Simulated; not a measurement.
# Na2Fe2O4, r2SCAN +U: a self-consistent calculation at fixed positions

Program: an electronic-structure code (development build), plane waves with its own PAW datasets. The cell matches entry 1010644 of the Crystallography Open Database, at 1.034 times its volume per atom.

## Input

Lengths are in Å, energies in eV and positions fractional. Keys for the starting density, mixing and convergence are left out.

```yaml
crystal:
  lattice:
    - [5.65249431, 0.0, 0.0]
    - [9.65656353, 5.87820983, 0.0]
    - [4.82828176, 1.35398979, 2.6086514]
  atoms:
    - { symbol: Na, position: [0.0, 0.0, 0.0] }
    - { symbol: Na, position: [0.0, 0.5, 0.0] }
    - { symbol: Fe, position: [0.5, 0.25, 0.5] }
    - { symbol: Fe, position: [0.5, 0.75, 0.5] }
    - { symbol: O, position: [0.222, 0.111, 0.222] }
    - { symbol: O, position: [0.222, 0.611, 0.222] }
    - { symbol: O, position: [0.778, 0.389, 0.778] }
    - { symbol: O, position: [0.778, 0.889, 0.778] }
kpoints:
  mp_grid: { grid: [7, 4, 7], shift: [0.0, 0.0, 0.0] }
magnetization:
  spin_polarized: true
scf:
  occupations: { method: tetrahedron }
hamiltonian:
  pseudopotentials: { kind: paw }
  xc: r2scan
  hubbard:
    projectors: all-electron-ortho-atomic
    sites: [{ species: Fe, l: d, u: 4.69, j: 0.77 }]
basis:
  ecutwfc: 500
```

## Result

- Free energy: -14223.0527 eV per cell, -1777.8816 eV per atom (its zero depends on the PAW datasets)
- Valence electrons: 74
- k-points at the start of the run: 99 (the crystal's symmetry wasn't imposed)
- Spin: collinear
- Total spin moment of the cell: about 0.0 μB

Electrons near each atom are the smooth valence density's integral over a sphere (radii in Å: Na 1.40, Fe 1.40, O 0.95). The spheres may overlap, only waves up to 11 Å⁻¹ are summed, and the values aren't ionic charges. The spin moments are the program's own, from other spheres that don't overlap.

| Atom | Electrons | Spin moment, μB |
|---|---|---|
| Na 1 | 8.36 | 0.00 |
| Na 2 | 8.36 | 0.00 |
| Fe 3 | 16.13 | 3.98 |
| Fe 4 | 16.13 | -3.98 |
| O 5 | 5.81 | 0.09 |
| O 6 | 5.81 | -0.09 |
| O 7 | 5.81 | 0.09 |
| O 8 | 5.81 | -0.09 |

Long-wave Fourier components of the smooth valence density, as its integral over the cell times exp(-iG·r), in electrons:

| h k l | d, Å | Re | Im |
|---|---|---|---|
| 1 2 1 | 5.371 | -23.3 | 0.00 |
| 2 4 2 | 2.685 | 25.1 | 0.00 |
| 1 0 0 | 2.609 | -5.04 | 0.00 |
| 0 0 1 | 2.609 | -5.04 | 0.00 |
| 0 2 0 | 2.609 | -5.04 | 0.00 |
| 0 2 1 | 2.512 | 17.3 | 0.00 |
| 1 2 0 | 2.512 | 17.3 | 0.00 |
| 1 0 1 | 2.512 | 17.3 | 0.00 |
| 2 2 1 | 2.210 | 40.4 | 0.00 |
| 1 2 2 | 2.210 | 40.4 | 0.00 |
| 1 4 1 | 2.210 | 40.4 | 0.00 |
| 2 4 1 | 2.044 | 3.47 | 0.00 |
| 2 2 2 | 2.044 | 3.47 | 0.00 |
| 1 4 2 | 2.044 | 3.47 | 0.00 |

This state isn't known to be the ground state.
